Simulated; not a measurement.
# Ba2HfTePb6, a composed functional: a self-consistent calculation at fixed positions

Program: an electronic-structure code (development build), plane waves with its own PAW datasets. The cell is a known structure type with other elements put in, at an estimated volume. It was generated, and needn't be a real material.

## Input

Lengths are in Å, energies in eV and positions fractional. Keys for the starting density, mixing and convergence are left out.

```yaml
crystal:
  lattice:
    - [0.0, 5.145896, 5.145896]
    - [5.145896, 0.0, 5.145896]
    - [5.145896, 5.145896, 0.0]
  atoms:
    - { symbol: Ba, position: [0.25, 0.25, 0.25] }
    - { symbol: Ba, position: [0.75, 0.75, 0.75] }
    - { symbol: Hf, position: [0.0, 0.0, 0.0] }
    - { symbol: Te, position: [0.5, 0.5, 0.5] }
    - { symbol: Pb, position: [0.73535, 0.26465, 0.26465] }
    - { symbol: Pb, position: [0.26465, 0.73535, 0.26465] }
    - { symbol: Pb, position: [0.26465, 0.73535, 0.73535] }
    - { symbol: Pb, position: [0.73535, 0.26465, 0.73535] }
    - { symbol: Pb, position: [0.26465, 0.26465, 0.73535] }
    - { symbol: Pb, position: [0.73535, 0.73535, 0.26465] }
kpoints:
  mp_grid: { grid: [3, 3, 3], shift: [0.0, 0.0, 0.0] }
magnetization:
  spin_polarized: false
scf:
  occupations: { method: tetrahedron }
  lower_state_search: "off"
hamiltonian:
  pseudopotentials: { kind: paw }
  xc: { exchange: r2scan, correlation: pbesol }
basis:
  ecutwfc: 500
```

## Result

- Free energy: -106300.4253 eV per cell, -10630.0425 eV per atom (its zero depends on the PAW datasets)
- Valence electrons: 146
- k-points at the start of the run: 4
- Spin: not polarised

Electrons near each atom are the smooth valence density's integral over a sphere (radii in Å: Ba 1.40, Hf 1.40, Te 1.40, Pb 1.40). The spheres may overlap, only waves up to 11 Å⁻¹ are summed, and the values aren't ionic charges.

| Atom | Electrons |
|---|---|
| Ba 1 | 7.40 |
| Ba 2 | 7.40 |
| Hf 3 | 24.28 |
| Te 4 | 15.35 |
| Pb 5 | 12.45 |
| Pb 6 | 12.45 |
| Pb 7 | 12.45 |
| Pb 8 | 12.45 |
| Pb 9 | 12.45 |
| Pb 10 | 12.45 |

Long-wave Fourier components of the smooth valence density, as its integral over the cell times exp(-iG·r), in electrons:

| h k l | d, Å | Re | Im |
|---|---|---|---|
| 0 0 1 | 5.942 | 3.14 | 0.00 |
| 0 1 0 | 5.942 | 3.14 | 0.00 |
| 1 0 0 | 5.942 | 3.14 | 0.00 |
| 1 1 1 | 5.942 | 3.14 | 0.00 |
| 0 1 1 | 5.146 | 44.6 | 0.00 |
| 1 0 1 | 5.146 | 44.6 | 0.00 |
| 1 1 0 | 5.146 | 44.6 | 0.00 |
| 0 1 -1 | 3.639 | 22.1 | 0.00 |
| 1 0 -1 | 3.639 | 22.1 | 0.00 |
| 1 1 2 | 3.639 | 22.1 | 0.00 |
| 1 2 1 | 3.639 | 22.1 | 0.00 |
| 1 -1 0 | 3.639 | 22.1 | 0.00 |
| 2 1 1 | 3.639 | 22.1 | 0.00 |
| 0 1 2 | 3.103 | 9.41 | 0.00 |

This state isn't known to be the ground state.
